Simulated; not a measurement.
# KCrF6Cs2, PBE +U: a self-consistent calculation at fixed positions

Program: an electronic-structure code (development build), plane waves with its own PAW datasets. The cell is strained, with displaced atoms. It was generated, and needn't be a real material.

## Input

Lengths are in Å, energies in eV and positions fractional. Keys for the starting density, mixing and convergence are left out.

```yaml
crystal:
  lattice:
    - [-0.088095, 4.437094, 4.453953]
    - [4.50946, -0.059552, 4.42541]
    - [4.566441, 4.465532, -0.116533]
  atoms:
    - { symbol: K, position: [0.504533, 0.490609, 0.519185] }
    - { symbol: Cr, position: [0.990403, 0.017364, 0.007534], spin: 3.0 }
    - { symbol: F, position: [0.792839, 0.16813, 0.242892] }
    - { symbol: F, position: [0.206923, 0.795252, 0.204804] }
    - { symbol: F, position: [0.201062, 0.785486, 0.794499] }
    - { symbol: F, position: [0.768774, 0.187311, 0.785452] }
    - { symbol: F, position: [0.21152, 0.19075, 0.7819] }
    - { symbol: F, position: [0.799228, 0.800306, 0.206386] }
    - { symbol: Cs, position: [0.253515, 0.257035, 0.280111] }
    - { symbol: Cs, position: [0.751533, 0.769699, 0.758228] }
kpoints:
  mp_grid: { grid: [4, 4, 4], shift: [0.0, 0.5, 0.0] }
magnetization:
  spin_polarized: true
scf:
  occupations: { method: fermi_dirac, width: 0.1063 }
hamiltonian:
  pseudopotentials: { kind: paw }
  xc: pbe
  hubbard:
    sites: [{ species: Cr, l: d, u_eff: 3.59 }]
    projectors: all-electron-ortho-atomic
basis:
  ecutwfc: 420
```

## Result

- Free energy: -21116.0705 eV per cell, -2111.6070 eV per atom (its zero depends on the PAW datasets)
- Energy extrapolated to zero smearing: -21116.0705 eV per cell
- Valence electrons: 83
- k-points at the start of the run: 32
- Spin: collinear
- Total spin moment of the cell: about 3.0 μB

Electrons near each atom are the smooth valence density's integral over a sphere (radii in Å: K 1.40, Cr 1.40, F 0.96, Cs 1.40). The spheres may overlap, only waves up to 11 Å⁻¹ are summed, and the values aren't ionic charges. The spin moments are the program's own, from other spheres that don't overlap.

| Atom | Electrons | Spin moment, μB |
|---|---|---|
| K 1 | 7.88 | 0.00 |
| Cr 2 | 14.78 | 2.26 |
| F 3 | 6.77 | 0.02 |
| F 4 | 6.74 | 0.01 |
| F 5 | 6.71 | -0.01 |
| F 6 | 6.72 | 0.00 |
| F 7 | 6.77 | 0.03 |
| F 8 | 6.76 | 0.01 |
| Cs 9 | 6.70 | 0.00 |
| Cs 10 | 6.71 | 0.00 |

Eigenvalues of the Hubbard occupation matrices (spin up; spin down):

- Cr 2 3d: 0.25 0.27 0.98 0.98 0.98; 0.09 0.10 0.10 0.19 0.21

Long-wave Fourier components of the smooth valence density, as its integral over the cell times exp(-iG·r), in electrons:

| h k l | d, Å | Re | Im |
|---|---|---|---|
| 0 0 1 | 5.296 | 12.4 | 0.41 |
| 1 0 0 | 5.250 | 14.4 | 1.03 |
| 0 1 0 | 5.209 | 18.6 | -0.59 |
| 1 1 1 | 5.117 | 14.4 | 0.04 |
| 0 1 1 | 4.580 | 21.6 | 1.65 |
| 1 1 0 | 4.496 | 22.0 | 4.54 |
| 1 0 1 | 4.480 | 21.2 | -1.86 |
| 1 0 -1 | 3.261 | 13.1 | 2.09 |
| 1 -1 0 | 3.215 | 14.1 | 1.83 |
| 0 1 -1 | 3.205 | 13.3 | 3.40 |
| 1 1 2 | 3.191 | 11.3 | -5.26 |
| 1 2 1 | 3.158 | 14.1 | -3.97 |
| 2 1 1 | 3.143 | 12.9 | -4.27 |
| 1 -1 -1 | 2.777 | 0.66 | 1.61 |

This state isn't known to be the ground state.
